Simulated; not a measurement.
# Co2Lu, PBE: a self-consistent calculation at fixed positions

Program: an electronic-structure code (development build), plane waves with its own PAW datasets. The cell is a known structure type with other elements put in, then strained and with its atoms displaced. It was generated, and needn't be a real material.

## Input

Lengths are in Å, energies in eV and positions fractional. Keys for the starting density, mixing and convergence are left out.

```yaml
crystal:
  lattice:
    - [3.423462, 0.041036, 0.043651]
    - [-1.676193, 3.069374, -0.052886]
    - [0.049866, -0.040972, 3.898636]
  atoms:
    - { symbol: Co, position: [0.305998, 0.61448, 0.47823] }
    - { symbol: Co, position: [0.672635, 0.328386, 0.53274] }
    - { symbol: Lu, position: [0.01771, 0.031004, 0.020707] }
kpoints:
  mp_grid: { grid: [6, 6, 5], shift: [0.5, 0.5, 0.0] }
magnetization:
  spin_polarized: false
scf:
  occupations: { method: fermi_dirac }
  lower_state_search: "off"
hamiltonian:
  pseudopotentials: { kind: paw }
  xc: pbe
basis:
  ecutwfc: 420
```

## Result

- Free energy: -24983.7892 eV per cell, -8327.9297 eV per atom (its zero depends on the PAW datasets)
- Energy extrapolated to zero smearing: -24983.7245 eV per cell
- Valence electrons: 59
- k-points at the start of the run: 90
- Spin: not polarised

Electrons near each atom are the smooth valence density's integral over a sphere (radii in Å: Co 1.39, Lu 1.40). The spheres may overlap, only waves up to 11 Å⁻¹ are summed, and the values aren't ionic charges.

| Atom | Electrons |
|---|---|
| Co 1 | 18.05 |
| Co 2 | 18.02 |
| Lu 3 | 23.17 |

Long-wave Fourier components of the smooth valence density, as the integral over the cell of the density times exp(-iG·r), in electrons:

| h k l | d, Å | Re | Im |
|---|---|---|---|
| 0 0 1 | 3.897 | -8.36 | -1.60 |
| 0 1 0 | 3.089 | 1.49 | -6.26 |
| 1 0 0 | 3.024 | 6.92 | -2.62 |
| 1 -1 0 | 2.963 | 5.54 | 2.74 |
| 0 1 -1 | 2.446 | 25.4 | 1.31 |
| 1 0 1 | 2.404 | 19.7 | -3.35 |
| 1 -1 1 | 2.397 | 28.0 | -2.64 |
| 0 1 1 | 2.396 | 30.2 | -2.31 |
| 1 0 -1 | 2.375 | 26.7 | 1.51 |
| 1 -1 -1 | 2.323 | 20.5 | 2.53 |
| 0 0 2 | 1.948 | 29.2 | -4.32 |
| 1 1 0 | 1.783 | 26.6 | 0.75 |
| 1 -2 0 | 1.746 | 26.1 | -1.82 |
| 2 -1 0 | 1.711 | 26.9 | -1.04 |

This state isn't known to be the ground state. Spin polarisation was switched off, and a magnetic state may lie much lower.
